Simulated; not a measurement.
# Ti2Si4, r2SCAN with spin-orbit coupling: a self-consistent calculation at fixed positions

Program: an electronic-structure code (development build), plane waves with its own PAW datasets. The cell is strained, with displaced atoms. It was generated, and needn't be a real material.

## Input

Lengths are in Å, energies in eV and positions fractional. Keys for the starting density, mixing and convergence are left out.

```yaml
crystal:
  lattice:
    - [-4.583009, 4.785057, 0.013581]
    - [2.300469, 0.021205, 4.694396]
    - [2.27436, 2.376644, 0.023898]
  atoms:
    - { symbol: Ti, position: [0.98668, 0.990474, 0.982657], spin: 1, spin_axis: [0.69137, 0.72246, 0.00726] }
    - { symbol: Ti, position: [0.491624, 0.977225, 0.030376], spin: 1, spin_axis: [0.69137, 0.72246, 0.00726] }
    - { symbol: Si, position: [0.170988, 0.65062, 0.673479] }
    - { symbol: Si, position: [0.652731, 0.673459, 0.651304] }
    - { symbol: Si, position: [0.34127, 0.361585, 0.324593] }
    - { symbol: Si, position: [0.859173, 0.369097, 0.357396] }
kpoints:
  mp_grid: { grid: [3, 4, 6], shift: [0.5, 0.5, 0.5] }
magnetization:
  noncollinear: true
  spin_orbit: true
scf:
  occupations: { method: fermi_dirac }
hamiltonian:
  pseudopotentials: { kind: paw_fr }
  xc: r2scan
basis:
  ecutwfc: 500
```

## Result

- Free energy: -7563.0890 eV per cell, -1260.5148 eV per atom (its zero depends on the PAW datasets)
- Energy extrapolated to zero smearing: -7563.0184 eV per cell
- Valence electrons: 40
- k-points at the start of the run: 72
- Spin: spinor wavefunctions, with every site's spin moment under 0.01 μB

Electrons near each atom are the smooth valence density's integral over a sphere (radii in Å: Ti 1.40, Si 1.40). The spheres may overlap, only waves up to 11 Å⁻¹ are summed, and the values aren't ionic charges.

| Atom | Electrons |
|---|---|
| Ti 1 | 10.71 |
| Ti 2 | 10.76 |
| Si 3 | 3.30 |
| Si 4 | 3.26 |
| Si 5 | 3.22 |
| Si 6 | 3.17 |

Long-wave Fourier components of the smooth valence density, as its integral over the cell times exp(-iG·r), in electrons:

| h k l | d, Å | Re | Im |
|---|---|---|---|
| 1 0 0 | 6.248 | -0.05 | -0.04 |
| 0 1 0 | 4.686 | 13.3 | 2.46 |
| 1 -1 0 | 4.536 | 0.02 | 1.85 |
| 1 1 0 | 3.266 | -0.20 | -0.44 |
| 2 0 0 | 3.124 | 13.1 | 2.20 |
| 2 -1 0 | 3.118 | 12.5 | 0.48 |
| 0 1 1 | 3.115 | 13.2 | 1.06 |
| 0 0 1 | 3.087 | 12.2 | -0.58 |
| 1 0 1 | 2.952 | -0.15 | 2.17 |
| 1 -1 -1 | 2.865 | 0.21 | -1.25 |
| 1 1 1 | 2.717 | -0.13 | 1.98 |
| 1 0 -1 | 2.615 | 0.19 | -1.80 |
| 1 -2 0 | 2.479 | 0.34 | 1.15 |
| 2 0 1 | 2.384 | 12.7 | 0.95 |

This state isn't known to be the ground state.
